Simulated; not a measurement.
# HoC2N2, r2SCAN: a self-consistent calculation at fixed positions

Program: an electronic-structure code (development build), plane waves with its own PAW datasets. The system is an isolated atom, molecule or cluster in a periodic box.

## Input

Lengths are in Å, energies in eV and positions fractional. Keys for the starting density, mixing and convergence are left out.

```yaml
crystal:
  lattice:
    - [11.64511, 0.0, 0.0]
    - [0.0, 15.412833, 0.0]
    - [0.0, 0.0, 16.379306]
  atoms:
    - { symbol: Ho, position: [0.503265353, 0.500449019, 0.50236597], spin: 4 }
    - { symbol: C, position: [0.545414904, 0.617056943, 0.373987957] }
    - { symbol: "N", position: [0.553578427, 0.662707783, 0.317390034] }
    - { symbol: C, position: [0.461943915, 0.382157544, 0.629868192] }
    - { symbol: "N", position: [0.446421573, 0.337292217, 0.682609966] }
kpoints:
  mp_grid: { grid: [1, 1, 1], shift: [0.0, 0.0, 0.0] }
magnetization:
  spin_polarized: true
scf:
  occupations: { method: gaussian, width: 0.0137 }
hamiltonian:
  pseudopotentials: { kind: paw }
  xc: r2scan
basis:
  ecutwfc: 500
```

## Result

- Free energy: -12600.8608 eV per cell, -2520.1722 eV per atom (its zero depends on the PAW datasets)
- Energy extrapolated to zero smearing: -12600.8608 eV per cell
- Valence electrons: 39
- k-points at the start of the run: 1
- Spin: collinear
- Total spin moment of the cell: about 3.0 μB

Electrons near each atom are the smooth valence density's integral over a sphere (radii in Å: Ho 1.40, C 1.06, N 1.02). The spheres may overlap, only waves up to 11 Å⁻¹ are summed, and the values aren't ionic charges. The spin moments are the program's own, from other spheres that don't overlap.

| Atom | Electrons | Spin moment, μB |
|---|---|---|
| Ho 1 | 18.77 | 2.99 |
| C 2 | 4.53 | 0.00 |
| N 3 | 5.22 | 0.00 |
| C 4 | 4.72 | 0.00 |
| N 5 | 5.35 | 0.00 |

Long-wave Fourier components of the smooth valence density, as its integral over the cell times exp(-iG·r), in electrons:

| h k l | d, Å | Re | Im |
|---|---|---|---|
| 0 0 1 | 16.379 | -29.6 | 0.36 |
| 0 1 0 | 15.413 | -31.1 | 0.04 |
| 1 0 0 | 11.645 | -36.9 | 0.58 |
| 0 1 1 | 11.225 | 37.6 | -0.42 |
| 0 1 -1 | 11.225 | 13.6 | 0.23 |
| 1 0 1 | 9.491 | 32.8 | -0.92 |
| 1 0 -1 | 9.491 | 23.7 | -0.15 |
| 1 1 0 | 9.291 | 25.4 | -0.53 |
| 1 -1 0 | 9.291 | 33.9 | -0.53 |
| 0 0 2 | 8.190 | 11.8 | -0.55 |
| 1 1 1 | 8.082 | -36.1 | 0.97 |
| 1 1 -1 | 8.082 | -8.85 | 0.15 |
| 1 -1 1 | 8.082 | -18.4 | 0.71 |
| 1 -1 -1 | 8.082 | -35.1 | 0.15 |

This state isn't known to be the ground state.
